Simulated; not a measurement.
# AlP, a composed functional: a self-consistent calculation at fixed positions

Program: an electronic-structure code (development build), plane waves with its own PAW datasets. The system is an isolated atom, molecule or cluster in a periodic box.

## Input

Lengths are in Å, energies in eV and positions fractional. Keys for the starting density, mixing and convergence are left out.

```yaml
crystal:
  lattice:
    - [12.979452, 0.0, 0.0]
    - [0.0, 13.641305, 0.0]
    - [0.0, 0.0, 9.852295]
  atoms:
    - { symbol: Al, position: [0.835317, 0.94021, 0.610543] }
    - { symbol: P, position: [0.943266, 0.095638, 0.694358] }
kpoints:
  mp_grid: { grid: [1, 1, 1], shift: [0.0, 0.0, 0.0] }
magnetization:
  spin_polarized: false
scf:
  occupations: { method: fermi_dirac, width: 0.0757 }
  lower_state_search: "off"
hamiltonian:
  pseudopotentials: { kind: paw }
  xc: { exchange: r2scan, correlation: pbe }
basis:
  ecutwfc: 500
```

## Result

- Free energy: -1293.3983 eV per cell, -646.6991 eV per atom (its zero depends on the PAW datasets)
- Energy extrapolated to zero smearing: -1293.2621 eV per cell
- Valence electrons: 8
- k-points at the start of the run: 1
- Spin: not polarised

Electrons near each atom are the smooth valence density's integral over a sphere (radii in Å: Al 1.40, P 1.39). The spheres may overlap, only waves up to 11 Å⁻¹ are summed, and the values aren't ionic charges.

| Atom | Electrons |
|---|---|
| Al 1 | 1.54 |
| P 2 | 3.90 |

Long-wave Fourier components of the smooth valence density, as its integral over the cell times exp(-iG·r), in electrons:

| h k l | d, Å | Re | Im |
|---|---|---|---|
| 0 1 0 | 13.641 | 6.42 | -1.82 |
| 1 0 0 | 12.979 | 5.87 | 3.91 |
| 0 0 1 | 9.852 | -3.45 | 5.92 |
| 1 1 0 | 9.403 | 4.81 | 1.14 |
| 1 -1 0 | 9.403 | 4.54 | 5.23 |
| 0 1 1 | 7.987 | -0.96 | 4.92 |
| 0 1 -1 | 7.987 | -4.65 | -4.53 |
| 1 0 1 | 7.848 | -4.88 | 2.60 |
| 1 0 -1 | 7.848 | 0.39 | -6.58 |
| 0 2 0 | 6.821 | 2.89 | -2.52 |
| 1 1 1 | 6.802 | -1.85 | 2.84 |
| 1 1 -1 | 6.802 | -1.28 | -5.17 |
| 1 -1 1 | 6.802 | -6.07 | 1.16 |
| 1 -1 -1 | 6.802 | 1.92 | -5.40 |

This state isn't known to be the ground state.
